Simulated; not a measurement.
# Ca4I2P2, PBE: a self-consistent calculation at fixed positions

Program: an electronic-structure code (development build), plane waves with its own PAW datasets. The cell is a slab in vacuum. It was generated, and needn't be a real material.

## Input

Lengths are in Å, energies in eV and positions fractional. Keys for the starting density, mixing and convergence are left out.

```yaml
crystal:
  lattice:
    - [4.439443, 0.0, 0.0]
    - [2.219245, -3.843362, 0.0]
    - [0.0, 0.0, 29.61573892]
  atoms:
    - { symbol: Ca, position: [0.018763, 0.024811, 0.46586712] }
    - { symbol: Ca, position: [0.369731, 0.418123, 0.71299045] }
    - { symbol: Ca, position: [0.402958, 0.441849, 0.36802764] }
    - { symbol: Ca, position: [0.68415, 0.744664, 0.62683165] }
    - { symbol: I, position: [0.018224, 0.061227, 0.28700955] }
    - { symbol: I, position: [0.379766, 0.383412, 0.54565996] }
    - { symbol: P, position: [0.72584, 0.6496, 0.41416172] }
    - { symbol: P, position: [0.97171, 0.07056, 0.67751335] }
kpoints:
  mp_grid: { grid: [5, 5, 1], shift: [0.0, 0.0, 0.0] }
magnetization:
  spin_polarized: false
scf:
  occupations: { method: fermi_dirac }
  lower_state_search: "off"
hamiltonian:
  pseudopotentials: { kind: paw }
  xc: pbe
efield:
  axis: 3
  dipole_correction: true
basis:
  ecutwfc: 420
```

## Result

- Free energy: -23813.1280 eV per cell, -2976.6410 eV per atom (its zero depends on the PAW datasets)
- Energy extrapolated to zero smearing: -23813.0540 eV per cell
- Valence electrons: 84
- k-points at the start of the run: 13
- Spin: not polarised

Electrons near each atom are the smooth valence density's integral over a sphere (radii in Å: Ca 1.40, I 1.40, P 1.39). The spheres may overlap, only waves up to 11 Å⁻¹ are summed, and the values aren't ionic charges.

| Atom | Electrons |
|---|---|
| Ca 1 | 8.38 |
| Ca 2 | 8.51 |
| Ca 3 | 8.47 |
| Ca 4 | 8.38 |
| I 5 | 15.02 |
| I 6 | 15.12 |
| P 7 | 4.48 |
| P 8 | 4.55 |

Long-wave Fourier components of the smooth valence density, as the integral over the cell of the density times exp(-iG·r), in electrons:

| h k l | d, Å | Re | Im |
|---|---|---|---|
| 0 0 1 | 29.616 | -52.1 | -2.49 |
| 0 0 2 | 14.808 | -2.53 | -1.46 |
| 0 0 3 | 9.872 | 17.3 | 6.96 |
| 0 0 4 | 7.404 | 5.57 | -5.82 |
| 0 0 5 | 5.923 | -16.5 | 0.94 |
| 0 0 6 | 4.936 | -1.36 | -1.82 |
| 0 0 7 | 4.231 | 15.8 | 8.11 |
| 1 0 0 | 3.845 | -0.43 | -9.63 |
| 1 1 0 | 3.844 | 18.2 | 10.8 |
| 0 1 0 | 3.843 | -2.56 | -11.6 |
| 1 0 1 | 3.813 | 4.35 | -9.26 |
| 1 0 -1 | 3.813 | 5.61 | 20.9 |
| 1 1 1 | 3.812 | -17.8 | -22.9 |
| 1 1 -1 | 3.812 | 2.10 | 3.73 |

This state isn't known to be the ground state.
